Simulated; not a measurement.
# TlSc3B, PBE: a self-consistent calculation at fixed positions

Program: an electronic-structure code (development build), plane waves with its own PAW datasets. The cell is disordered. It was generated, and needn't be a real material.

## Input

Lengths are in Å, energies in eV and positions fractional. Keys for the starting density, mixing and convergence are left out.

```yaml
crystal:
  lattice:
    - [5.386461, -0.950747, -0.018257]
    - [0.228678, 4.201145, 0.920259]
    - [-0.153889, -2.957588, 3.790054]
  atoms:
    - { symbol: Tl, position: [0.617869, 0.196231, 0.580021] }
    - { symbol: Sc, position: [0.478628, 0.488935, 0.204141] }
    - { symbol: Sc, position: [0.991158, 0.771591, 0.352461] }
    - { symbol: Sc, position: [0.172161, 0.48785, 0.729249] }
    - { symbol: B, position: [0.754062, 0.815894, 0.878534] }
kpoints:
  mp_grid: { grid: [4, 5, 4], shift: [0.0, 0.5, 0.5] }
magnetization:
  spin_polarized: false
scf:
  occupations: { method: fermi_dirac }
  lower_state_search: "off"
hamiltonian:
  pseudopotentials: { kind: paw }
  xc: pbe
basis:
  ecutwfc: 420
```

## Result

- Free energy: -18003.8018 eV per cell, -3600.7604 eV per atom (its zero depends on the PAW datasets)
- Energy extrapolated to zero smearing: -18003.7008 eV per cell
- Valence electrons: 49
- k-points at the start of the run: 40
- Spin: not polarised

Electrons near each atom are the smooth valence density's integral over a sphere (radii in Å: Tl 1.40, Sc 1.40, B 1.15). The spheres may overlap, only waves up to 11 Å⁻¹ are summed, and the values aren't ionic charges.

| Atom | Electrons |
|---|---|
| Tl 1 | 11.62 |
| Sc 2 | 9.69 |
| Sc 3 | 9.68 |
| Sc 4 | 9.69 |
| B 5 | 2.34 |

Long-wave Fourier components of the smooth valence density, as its integral over the cell times exp(-iG·r), in electrons:

| h k l | d, Å | Re | Im |
|---|---|---|---|
| 1 0 0 | 5.430 | -3.36 | 0.77 |
| 0 0 1 | 4.334 | -10.3 | -0.33 |
| 0 1 0 | 3.864 | -10.5 | 0.03 |
| 0 1 -1 | 3.806 | -12.5 | 2.96 |
| 1 0 1 | 3.428 | 0.36 | -1.60 |
| 1 0 -1 | 3.348 | -3.24 | -4.68 |
| 1 -1 1 | 3.302 | -1.19 | -5.58 |
| 1 -1 0 | 3.302 | 0.17 | -2.95 |
| 1 1 0 | 3.014 | 4.74 | 20.0 |
| 1 1 -1 | 2.960 | 1.22 | -0.13 |
| 2 0 0 | 2.715 | 7.53 | -8.57 |
| 0 1 1 | 2.415 | 3.45 | 2.04 |
| 0 1 -2 | 2.373 | 19.5 | -6.81 |
| 2 -1 1 | 2.342 | -15.2 | 12.5 |

This state isn't known to be the ground state.
